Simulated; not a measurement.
# CdN2Be2, PBE: a self-consistent calculation at fixed positions

Program: an electronic-structure code (development build), plane waves with its own PAW datasets. The cell is a known structure type with other elements put in, then strained and with its atoms displaced. It was generated, and needn't be a real material.

## Input

Lengths are in Å, energies in eV and positions fractional. Keys for the starting density, mixing and convergence are left out.

```yaml
crystal:
  lattice:
    - [1.521907, 2.656419, 0.007951]
    - [-1.535965, 2.664536, 0.002279]
    - [0.009765, 0.010168, 5.352167]
  atoms:
    - { symbol: Cd, position: [0.032015, 0.997793, 0.995552] }
    - { symbol: "N", position: [0.351274, 0.347342, 0.276968] }
    - { symbol: "N", position: [0.676464, 0.715201, 0.735819] }
    - { symbol: Be, position: [0.316052, 0.350072, 0.579376] }
    - { symbol: Be, position: [0.70911, 0.567694, 0.380145] }
kpoints:
  mp_grid: { grid: [7, 7, 4], shift: [0.0, 0.5, 0.5] }
magnetization:
  spin_polarized: false
scf:
  occupations: { method: fermi_dirac }
  lower_state_search: "off"
hamiltonian:
  pseudopotentials: { kind: paw }
  xc: pbe
basis:
  ecutwfc: 420
```

## Result

- Free energy: -9208.2047 eV per cell, -1841.6409 eV per atom (its zero depends on the PAW datasets)
- Energy extrapolated to zero smearing: -9208.2047 eV per cell
- Valence electrons: 34
- k-points at the start of the run: 98
- Spin: not polarised

Electrons near each atom are the smooth valence density's integral over a sphere (radii in Å: Cd 1.40, N 1.02, Be 1.31). The spheres may overlap, only waves up to 11 Å⁻¹ are summed, and the values aren't ionic charges.

| Atom | Electrons |
|---|---|
| Cd 1 | 19.10 |
| N 2 | 5.11 |
| N 3 | 4.95 |
| Be 4 | 3.25 |
| Be 5 | 3.20 |

Long-wave Fourier components of the smooth valence density, as its integral over the cell times exp(-iG·r), in electrons:

| h k l | d, Å | Re | Im |
|---|---|---|---|
| 0 0 1 | 5.352 | 14.0 | 0.30 |
| 0 0 2 | 2.676 | 6.56 | 1.25 |
| 1 1 0 | 2.660 | 8.46 | -1.28 |
| 0 1 0 | 2.657 | 9.24 | 0.47 |
| 1 0 0 | 2.645 | 8.55 | -2.20 |
| 1 1 1 | 2.386 | 15.7 | -3.44 |
| 0 1 -1 | 2.381 | 16.6 | -0.97 |
| 0 1 1 | 2.379 | 7.16 | 1.80 |
| 1 1 -1 | 2.379 | 7.43 | -1.43 |
| 1 0 1 | 2.376 | 7.23 | -1.33 |
| 1 0 -1 | 2.367 | 15.8 | -2.75 |
| 1 1 2 | 1.890 | 9.75 | -1.56 |
| 0 1 -2 | 1.887 | 9.16 | -0.30 |
| 1 0 2 | 1.886 | 11.1 | -1.74 |

This state isn't known to be the ground state.
